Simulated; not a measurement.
# EuBi2Mg2, a composed functional: a self-consistent calculation at fixed positions

Program: an electronic-structure code (development build), plane waves with its own PAW datasets. The cell matches entry 4326719 of the Crystallography Open Database, at 1.043 times its volume per atom.

## Input

Lengths are in Å, energies in eV and positions fractional. Keys for the starting density, mixing and convergence are left out.

```yaml
crystal:
  lattice:
    - [4.8387118, 0.0, 0.0]
    - [-2.4193559, 4.19045057, 0.0]
    - [0.0, 0.0, 7.94671914]
  atoms:
    - { symbol: Eu, position: [0.0, 0.0, 0.0] }
    - { symbol: Bi, position: [0.6667, 0.3333, 0.24992] }
    - { symbol: Bi, position: [0.3333, 0.6667, 0.75008] }
    - { symbol: Mg, position: [0.6667, 0.3333, 0.6276] }
    - { symbol: Mg, position: [0.3333, 0.6667, 0.3724] }
kpoints:
  mp_grid: { grid: [4, 4, 3], shift: [0.0, 0.0, 0.5] }
magnetization:
  spin_polarized: false
scf:
  occupations: { method: fermi_dirac }
  lower_state_search: standard
hamiltonian:
  pseudopotentials: { kind: paw }
  xc: { exchange: r2scan, correlation: pbe }
basis:
  ecutwfc: 500
```

## Result

- Free energy: -37446.3019 eV per cell, -7489.2604 eV per atom (its zero depends on the PAW datasets)
- Energy extrapolated to zero smearing: -37446.2227 eV per cell
- Valence electrons: 67
- k-points at the start of the run: 17
- Spin: not polarised

Electrons near each atom are the smooth valence density's integral over a sphere (radii in Å: Eu 1.40, Bi 1.40, Mg 1.40). The spheres may overlap, only waves up to 11 Å⁻¹ are summed, and the values aren't ionic charges.

| Atom | Electrons |
|---|---|
| Eu 1 | 14.66 |
| Bi 2 | 13.02 |
| Bi 3 | 13.02 |
| Mg 4 | 8.78 |
| Mg 5 | 8.78 |

Long-wave Fourier components of the smooth valence density, as its integral over the cell times exp(-iG·r), in electrons:

| h k l | d, Å | Re | Im |
|---|---|---|---|
| 0 0 1 | 7.947 | 2.37 | 0.00 |
| 0 1 0 | 4.190 | -6.47 | 0.00 |
| 1 0 0 | 4.190 | -6.47 | 0.00 |
| 1 -1 0 | 4.190 | -6.49 | 0.00 |
| 0 0 2 | 3.973 | -9.27 | 0.00 |
| 0 1 1 | 3.707 | 9.30 | 0.00 |
| 0 1 -1 | 3.707 | 23.9 | 0.00 |
| 1 0 1 | 3.707 | 23.9 | 0.00 |
| 1 0 -1 | 3.707 | 9.30 | 0.00 |
| 1 -1 1 | 3.707 | 9.30 | 0.00 |
| 1 -1 -1 | 3.707 | 23.9 | 0.00 |
| 0 1 2 | 2.883 | 5.15 | 0.00 |
| 0 1 -2 | 2.883 | 29.1 | 0.00 |
| 1 0 2 | 2.883 | 29.1 | 0.00 |

This state isn't known to be the ground state.
